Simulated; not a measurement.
# Dy2P2O8, a composed functional: a self-consistent calculation at fixed positions

Program: an electronic-structure code (development build), plane waves with its own PAW datasets. The cell is strained, with displaced atoms. It was generated, and needn't be a real material.

## Input

Lengths are in Å, energies in eV and positions fractional. Keys for the starting density, mixing and convergence are left out.

```yaml
crystal:
  lattice:
    - [-3.432187, 3.519066, 3.047534]
    - [3.429873, -3.548406, 3.078439]
    - [3.400753, 3.516972, -3.081085]
  atoms:
    - { symbol: Dy, position: [0.872653, 0.125051, 0.745453] }
    - { symbol: Dy, position: [0.117684, 0.891467, 0.286477] }
    - { symbol: P, position: [0.602385, 0.347568, 0.254956] }
    - { symbol: P, position: [0.361674, 0.613267, 0.743439] }
    - { symbol: O, position: [0.314307, 0.198488, 0.084724] }
    - { symbol: O, position: [0.212415, 0.639483, 0.920463] }
    - { symbol: O, position: [0.63898, 0.21013, 0.445865] }
    - { symbol: O, position: [0.175265, 0.274717, 0.567821] }
    - { symbol: O, position: [0.688447, 0.796515, 0.935288] }
    - { symbol: O, position: [0.830408, 0.746457, 0.458483] }
    - { symbol: O, position: [0.375131, 0.771184, 0.576333] }
    - { symbol: O, position: [0.804287, 0.404146, 0.099112] }
kpoints:
  mp_grid: { grid: [4, 4, 4], shift: [0.5, 0.0, 0.5] }
magnetization:
  spin_polarized: false
scf:
  occupations: { method: fermi_dirac }
  lower_state_search: "off"
hamiltonian:
  pseudopotentials: { kind: paw }
  xc:
    exchange: { pbe: { weight: 1.0, kappa: 0.456, mu: 0.122 } }
    correlation: pbesol
basis:
  ecutwfc: 420
```

## Result

- Free energy: -26938.2050 eV per cell, -2244.8504 eV per atom (its zero depends on the PAW datasets)
- Energy extrapolated to zero smearing: -26937.3860 eV per cell
- Valence electrons: 98
- k-points at the start of the run: 32
- Spin: not polarised

Electrons near each atom are the smooth valence density's integral over a sphere (radii in Å: Dy 1.40, P 1.39, O 0.95). The spheres may overlap, only waves up to 11 Å⁻¹ are summed, and the values aren't ionic charges.

| Atom | Electrons |
|---|---|
| Dy 1 | 17.97 |
| Dy 2 | 18.01 |
| P 3 | 9.18 |
| P 4 | 10.04 |
| O 5 | 6.07 |
| O 6 | 5.90 |
| O 7 | 5.85 |
| O 8 | 5.94 |
| O 9 | 5.87 |
| O 10 | 5.73 |
| O 11 | 5.91 |
| O 12 | 5.80 |

Long-wave Fourier components of the smooth valence density, as its integral over the cell times exp(-iG·r), in electrons:

| h k l | d, Å | Re | Im |
|---|---|---|---|
| 1 -1 0 | 4.923 | 0.87 | 0.64 |
| 0 0 1 | 4.879 | -5.59 | 0.82 |
| 0 1 -1 | 4.642 | -15.4 | 0.46 |
| 1 0 0 | 4.598 | 15.2 | 0.36 |
| 1 0 -1 | 4.562 | 8.38 | 1.67 |
| 0 1 0 | 4.559 | 16.0 | -0.21 |
| 1 -1 1 | 3.518 | -41.9 | -0.69 |
| 1 -1 -1 | 3.415 | 39.1 | 3.47 |
| 1 1 -1 | 3.063 | -4.66 | -2.54 |
| 1 -2 1 | 2.803 | -3.67 | 0.77 |
| 0 1 -2 | 2.787 | -1.03 | -1.19 |
| 2 -1 0 | 2.784 | -3.52 | -2.16 |
| 1 0 1 | 2.767 | -10.6 | 0.59 |
| 1 -2 0 | 2.758 | 0.50 | -1.73 |

This state isn't known to be the ground state.
